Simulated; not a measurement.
# Cd6P2Cl5Hg, PBE: a self-consistent calculation at fixed positions

Program: an electronic-structure code (development build), plane waves with its own PAW datasets. The cell is a crystal's, with a point defect. It was generated, and needn't be a real material.

## Input

Lengths are in Å, energies in eV and positions fractional. Keys for the starting density, mixing and convergence are left out.

```yaml
crystal:
  lattice:
    - [3.952562, 6.830998, -0.009767]
    - [-3.926751, 6.816095, -0.025348]
    - [0.01456, -0.018945, 7.335685]
  atoms:
    - { symbol: Cd, position: [0.995922, 0.007892, 0.500248] }
    - { symbol: Cd, position: [0.497548, 0.497991, 0.997765] }
    - { symbol: Cd, position: [0.998771, 0.496023, 0.999343] }
    - { symbol: Cd, position: [0.490464, 0.006045, 0.002352] }
    - { symbol: Cd, position: [0.326165, 0.332625, 0.495629] }
    - { symbol: Cd, position: [0.658492, 0.674302, 0.509906] }
    - { symbol: P, position: [0.33401, 0.329195, 0.84429] }
    - { symbol: P, position: [0.666076, 0.66049, 0.159005] }
    - { symbol: Cl, position: [0.168955, 0.166953, 0.328547] }
    - { symbol: Cl, position: [0.673317, 0.160964, 0.335472] }
    - { symbol: Hg, position: [0.167103, 0.669404, 0.331568] }
    - { symbol: Cl, position: [0.836437, 0.836216, 0.6599] }
    - { symbol: Cl, position: [0.331607, 0.836622, 0.655999] }
    - { symbol: Cl, position: [0.838824, 0.336178, 0.669505] }
kpoints:
  mp_grid: { grid: [3, 3, 3], shift: [0.5, 0.5, 0.5] }
magnetization:
  spin_polarized: false
scf:
  occupations: { method: fermi_dirac }
  lower_state_search: "off"
hamiltonian:
  pseudopotentials: { kind: paw }
  xc: pbe
basis:
  ecutwfc: 420
```

## Result

- Free energy: -70255.9117 eV per cell, -5018.2794 eV per atom (its zero depends on the PAW datasets)
- Energy extrapolated to zero smearing: -70255.8667 eV per cell
- Valence electrons: 185
- k-points at the start of the run: 14
- Spin: not polarised

Electrons near each atom are the smooth valence density's integral over a sphere (radii in Å: Cd 1.40, P 1.39, Cl 1.28, Hg 1.40). The spheres may overlap, only waves up to 11 Å⁻¹ are summed, and the values aren't ionic charges.

| Atom | Electrons |
|---|---|
| Cd 1 | 18.80 |
| Cd 2 | 18.66 |
| Cd 3 | 18.64 |
| Cd 4 | 18.64 |
| Cd 5 | 18.77 |
| Cd 6 | 18.67 |
| P 7 | 4.47 |
| P 8 | 4.41 |
| Cl 9 | 6.22 |
| Cl 10 | 6.21 |
| Hg 11 | 18.63 |
| Cl 12 | 6.22 |
| Cl 13 | 6.23 |
| Cl 14 | 6.22 |

Long-wave Fourier components of the smooth valence density, as its integral over the cell times exp(-iG·r), in electrons:

| h k l | d, Å | Re | Im |
|---|---|---|---|
| 0 0 1 | 7.336 | -20.3 | -10.3 |
| 1 0 0 | 6.835 | -9.91 | -12.1 |
| 1 1 0 | 6.823 | -10.8 | 8.60 |
| 0 1 0 | 6.812 | -20.8 | 8.35 |
| 1 1 -1 | 5.009 | -36.5 | 0.72 |
| 0 1 -1 | 5.007 | -24.7 | -9.93 |
| 1 0 1 | 5.003 | -37.2 | -0.91 |
| 1 0 -1 | 4.998 | -11.5 | 8.90 |
| 1 1 1 | 4.983 | -11.3 | -9.53 |
| 0 1 1 | 4.977 | -15.8 | -2.46 |
| 2 1 0 | 3.946 | 37.4 | 2.40 |
| 1 -1 0 | 3.940 | 16.9 | 2.02 |
| 1 2 0 | 3.933 | 16.9 | 1.07 |
| 0 0 2 | 3.668 | 70.1 | 7.19 |

This state isn't known to be the ground state.
